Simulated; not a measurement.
# RbIO3, r2SCAN: a self-consistent calculation at fixed positions

Program: an electronic-structure code (development build), plane waves with its own PAW datasets. The cell is a known structure type with other elements put in, at an estimated volume. It was generated, and needn't be a real material.

## Input

Lengths are in Å, energies in eV and positions fractional. Keys for the starting density, mixing and convergence are left out.

```yaml
crystal:
  lattice:
    - [4.77006, 0.0, 0.0]
    - [0.0, 4.77006, 0.0]
    - [0.0, 0.0, 4.77006]
  atoms:
    - { symbol: Rb, position: [0.0, 0.0, 0.0] }
    - { symbol: I, position: [0.5, 0.5, 0.5] }
    - { symbol: O, position: [0.5, 0.5, 0.0] }
    - { symbol: O, position: [0.0, 0.5, 0.5] }
    - { symbol: O, position: [0.5, 0.0, 0.5] }
kpoints:
  mp_grid: { grid: [4, 4, 4], shift: [0.0, 0.0, 0.0] }
magnetization:
  spin_polarized: false
scf:
  occupations: { method: gaussian, width: 0.1491 }
  lower_state_search: "off"
hamiltonian:
  pseudopotentials: { kind: paw }
  xc: r2scan
basis:
  ecutwfc: 500
```

## Result

- Free energy: -12504.7029 eV per cell, -2500.9406 eV per atom (its zero depends on the PAW datasets)
- Energy extrapolated to zero smearing: -12504.6949 eV per cell
- Valence electrons: 44
- k-points at the start of the run: 10
- Spin: not polarised

Electrons near each atom are the smooth valence density's integral over a sphere (radii in Å: Rb 1.40, I 1.40, O 0.95). The spheres may overlap, only waves up to 11 Å⁻¹ are summed, and the values aren't ionic charges.

| Atom | Electrons |
|---|---|
| Rb 1 | 7.45 |
| I 2 | 14.52 |
| O 3 | 5.40 |
| O 4 | 5.40 |
| O 5 | 5.40 |

Long-wave Fourier components of the smooth valence density, as the integral over the cell of the density times exp(-iG·r), in electrons:

| h k l | d, Å | Re | Im |
|---|---|---|---|
| 0 0 1 | 4.770 | -12.1 | 0.00 |
| 0 1 0 | 4.770 | -12.1 | 0.00 |
| 1 0 0 | 4.770 | -12.1 | 0.00 |
| 0 1 1 | 3.373 | 10.7 | 0.00 |
| 0 1 -1 | 3.373 | 10.7 | 0.00 |
| 1 0 1 | 3.373 | 10.7 | 0.00 |
| 1 0 -1 | 3.373 | 10.7 | 0.00 |
| 1 1 0 | 3.373 | 10.7 | 0.00 |
| 1 -1 0 | 3.373 | 10.7 | 0.00 |
| 1 1 1 | 2.754 | 7.01 | 0.00 |
| 1 1 -1 | 2.754 | 7.01 | 0.00 |
| 1 -1 1 | 2.754 | 7.01 | 0.00 |
| 1 -1 -1 | 2.754 | 7.01 | 0.00 |
| 0 0 2 | 2.385 | 21.8 | 0.00 |

This state isn't known to be the ground state.
